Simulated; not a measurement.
# ReC6Cs2, PBEsol: a self-consistent calculation at fixed positions

Program: an electronic-structure code (development build), plane waves with its own PAW datasets. The cell is a known structure type with other elements put in, then strained and with its atoms displaced. It was generated, and needn't be a real material.

## Input

Lengths are in Å, energies in eV and positions fractional. Keys for the starting density, mixing and convergence are left out.

```yaml
crystal:
  lattice:
    - [5.96898, 0.095848, -0.17545]
    - [-2.901483, 5.110414, -0.060208]
    - [-0.138025, -0.134381, 4.775954]
  atoms:
    - { symbol: Re, position: [0.000866, 0.996445, 0.001383] }
    - { symbol: C, position: [0.297487, 0.14541, 0.221093] }
    - { symbol: C, position: [0.848313, 0.148068, 0.218686] }
    - { symbol: C, position: [0.844691, 0.694289, 0.214719] }
    - { symbol: C, position: [0.156888, 0.307449, 0.787513] }
    - { symbol: C, position: [0.15976, 0.846616, 0.783611] }
    - { symbol: C, position: [0.706179, 0.847453, 0.787823] }
    - { symbol: Cs, position: [0.336375, 0.669486, 0.298294] }
    - { symbol: Cs, position: [0.661633, 0.340913, 0.705402] }
kpoints:
  mp_grid: { grid: [4, 4, 4], shift: [0.0, 0.0, 0.5] }
magnetization:
  spin_polarized: false
scf:
  occupations: { method: fermi_dirac }
  lower_state_search: "off"
hamiltonian:
  pseudopotentials: { kind: paw }
  xc: pbesol
basis:
  ecutwfc: 420
```

## Result

- Free energy: -23362.8093 eV per cell, -2595.8677 eV per atom (its zero depends on the PAW datasets)
- Energy extrapolated to zero smearing: -23362.7342 eV per cell
- Valence electrons: 57
- k-points at the start of the run: 32
- Spin: not polarised

Electrons near each atom are the smooth valence density's integral over a sphere (radii in Å: Re 1.40, C 1.06, Cs 1.40). The spheres may overlap, only waves up to 11 Å⁻¹ are summed, and the values aren't ionic charges.

| Atom | Electrons |
|---|---|
| Re 1 | 15.66 |
| C 2 | 3.60 |
| C 3 | 3.45 |
| C 4 | 3.42 |
| C 5 | 3.37 |
| C 6 | 3.43 |
| C 7 | 3.64 |
| Cs 8 | 6.76 |
| Cs 9 | 6.76 |

Long-wave Fourier components of the smooth valence density, as its integral over the cell times exp(-iG·r), in electrons:

| h k l | d, Å | Re | Im |
|---|---|---|---|
| 1 0 0 | 5.226 | 11.1 | -0.19 |
| 0 1 0 | 5.150 | 11.2 | 0.64 |
| 1 -1 0 | 5.093 | 11.8 | -0.59 |
| 0 0 1 | 4.764 | 12.2 | -0.11 |
| 1 0 -1 | 3.666 | 15.2 | 0.32 |
| 0 1 -1 | 3.598 | 8.69 | 0.77 |
| 1 -1 -1 | 3.517 | 8.34 | -0.28 |
| 1 -1 1 | 3.443 | 14.3 | -0.12 |
| 0 1 1 | 3.405 | 13.8 | -0.25 |
| 1 0 1 | 3.392 | 8.63 | -0.12 |
| 1 1 0 | 3.014 | 10.2 | -0.05 |
| 2 -1 0 | 2.980 | 9.98 | 0.45 |
| 1 -2 0 | 2.938 | 9.69 | -0.03 |
| 1 1 -1 | 2.641 | 5.40 | 0.24 |

This state isn't known to be the ground state.
